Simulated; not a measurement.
# Al2N2, r2SCAN: a self-consistent calculation at fixed positions

Program: an electronic-structure code (development build), plane waves with its own PAW datasets. The cell is strained, with displaced atoms. It was generated, and needn't be a real material.

## Input

Lengths are in Å, energies in eV and positions fractional. Keys for the starting density, mixing and convergence are left out.

```yaml
crystal:
  lattice:
    - [1.559386, 2.722222, -0.005149]
    - [-1.572667, 2.72989, -0.018802]
    - [0.022294, -0.022579, 5.135316]
  atoms:
    - { symbol: Al, position: [0.324015, 0.332997, 0.00707] }
    - { symbol: Al, position: [0.668675, 0.639455, 0.489389] }
    - { symbol: "N", position: [0.326976, 0.336243, 0.386106] }
    - { symbol: "N", position: [0.65561, 0.685103, 0.875709] }
kpoints:
  mp_grid: { grid: [7, 7, 4], shift: [0.0, 0.0, 0.5] }
magnetization:
  spin_polarized: false
scf:
  occupations: { method: fermi_dirac }
  lower_state_search: "off"
hamiltonian:
  pseudopotentials: { kind: paw }
  xc: r2scan
basis:
  ecutwfc: 500
```

## Result

- Free energy: -1856.7143 eV per cell, -464.1786 eV per atom (its zero depends on the PAW datasets)
- Energy extrapolated to zero smearing: -1856.7143 eV per cell
- Valence electrons: 16
- k-points at the start of the run: 98
- Spin: not polarised

Electrons near each atom are the smooth valence density's integral over a sphere (radii in Å: Al 1.40, N 1.02). The spheres may overlap, only waves up to 11 Å⁻¹ are summed, and the values aren't ionic charges.

| Atom | Electrons |
|---|---|
| Al 1 | 3.14 |
| Al 2 | 3.29 |
| N 3 | 5.19 |
| N 4 | 5.12 |

Long-wave Fourier components of the smooth valence density, as its integral over the cell times exp(-iG·r), in electrons:

| h k l | d, Å | Re | Im |
|---|---|---|---|
| 0 0 1 | 5.135 | -0.18 | 0.07 |
| 1 1 0 | 2.726 | -3.80 | 0.05 |
| 0 1 0 | 2.721 | -3.37 | 0.17 |
| 1 0 0 | 2.710 | -3.66 | -0.21 |
| 0 0 2 | 2.567 | 0.85 | 6.26 |
| 0 1 -1 | 2.417 | 3.84 | 3.37 |
| 1 1 -1 | 2.417 | -3.33 | -3.31 |
| 1 0 1 | 2.400 | -3.46 | 3.19 |
| 1 1 1 | 2.399 | 3.30 | -3.49 |
| 1 0 -1 | 2.394 | 3.20 | 3.65 |
| 0 1 1 | 2.393 | -3.10 | 3.74 |
| 0 1 -2 | 1.879 | 0.01 | 1.47 |
| 1 1 -2 | 1.877 | -0.04 | 2.12 |
| 1 0 2 | 1.867 | 0.05 | -2.02 |

This state isn't known to be the ground state.
